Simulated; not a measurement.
# O2Cs2Hg, r2SCAN: a self-consistent calculation at fixed positions

Program: an electronic-structure code (development build), plane waves with its own PAW datasets. The cell is a known structure type with other elements put in, then strained and with its atoms displaced. It was generated, and needn't be a real material.

## Input

Lengths are in Å, energies in eV and positions fractional. Keys for the starting density, mixing and convergence are left out.

```yaml
crystal:
  lattice:
    - [0.035992, 4.236303, 0.014182]
    - [4.157346, 0.035992, 0.066014]
    - [1.983263, 2.111784, -6.973028]
  atoms:
    - { symbol: O, position: [0.131374, 0.139051, 0.716433] }
    - { symbol: O, position: [0.865953, 0.85651, 0.274311] }
    - { symbol: Cs, position: [0.343511, 0.319251, 0.324026] }
    - { symbol: Cs, position: [0.67133, 0.656966, 0.673191] }
    - { symbol: Hg, position: [0.993966, 0.996095, 0.997878] }
kpoints:
  mp_grid: { grid: [5, 5, 3], shift: [0.5, 0.0, 0.0] }
magnetization:
  spin_polarized: false
scf:
  occupations: { method: gaussian, width: 0.1243 }
  lower_state_search: "off"
hamiltonian:
  pseudopotentials: { kind: paw }
  xc: r2scan
basis:
  ecutwfc: 500
```

## Result

- Free energy: -26337.1314 eV per cell, -5267.4263 eV per atom (its zero depends on the PAW datasets)
- Energy extrapolated to zero smearing: -26337.1314 eV per cell
- Valence electrons: 50
- k-points at the start of the run: 38
- Spin: not polarised

Electrons near each atom are the smooth valence density's integral over a sphere (radii in Å: O 0.95, Cs 1.40, Hg 1.40). The spheres may overlap, only waves up to 11 Å⁻¹ are summed, and the values aren't ionic charges.

| Atom | Electrons |
|---|---|
| O 1 | 5.63 |
| O 2 | 5.65 |
| Cs 3 | 6.73 |
| Cs 4 | 6.73 |
| Hg 5 | 18.94 |

Long-wave Fourier components of the smooth valence density, as the integral over the cell of the density times exp(-iG·r), in electrons:

| h k l | d, Å | Re | Im |
|---|---|---|---|
| 0 0 1 | 7.010 | 9.37 | 0.13 |
| 1 0 0 | 4.062 | 17.4 | 0.86 |
| 1 0 1 | 4.048 | 16.5 | 1.21 |
| 0 1 0 | 4.019 | 17.2 | 0.12 |
| 0 1 1 | 3.950 | 16.6 | 0.44 |
| 0 0 2 | 3.505 | -0.23 | -0.26 |
| 0 1 -1 | 3.156 | 11.3 | 0.69 |
| 1 0 -1 | 3.149 | 11.5 | 0.13 |
| 1 0 2 | 3.129 | 11.0 | 0.10 |
| 0 1 2 | 3.057 | 10.8 | 0.64 |
| 1 1 1 | 2.992 | 27.4 | 1.63 |
| 1 -1 0 | 2.941 | 26.9 | -0.57 |
| 1 1 0 | 2.780 | 7.82 | 0.63 |
| 1 -1 1 | 2.730 | 7.14 | 0.52 |

This state isn't known to be the ground state.
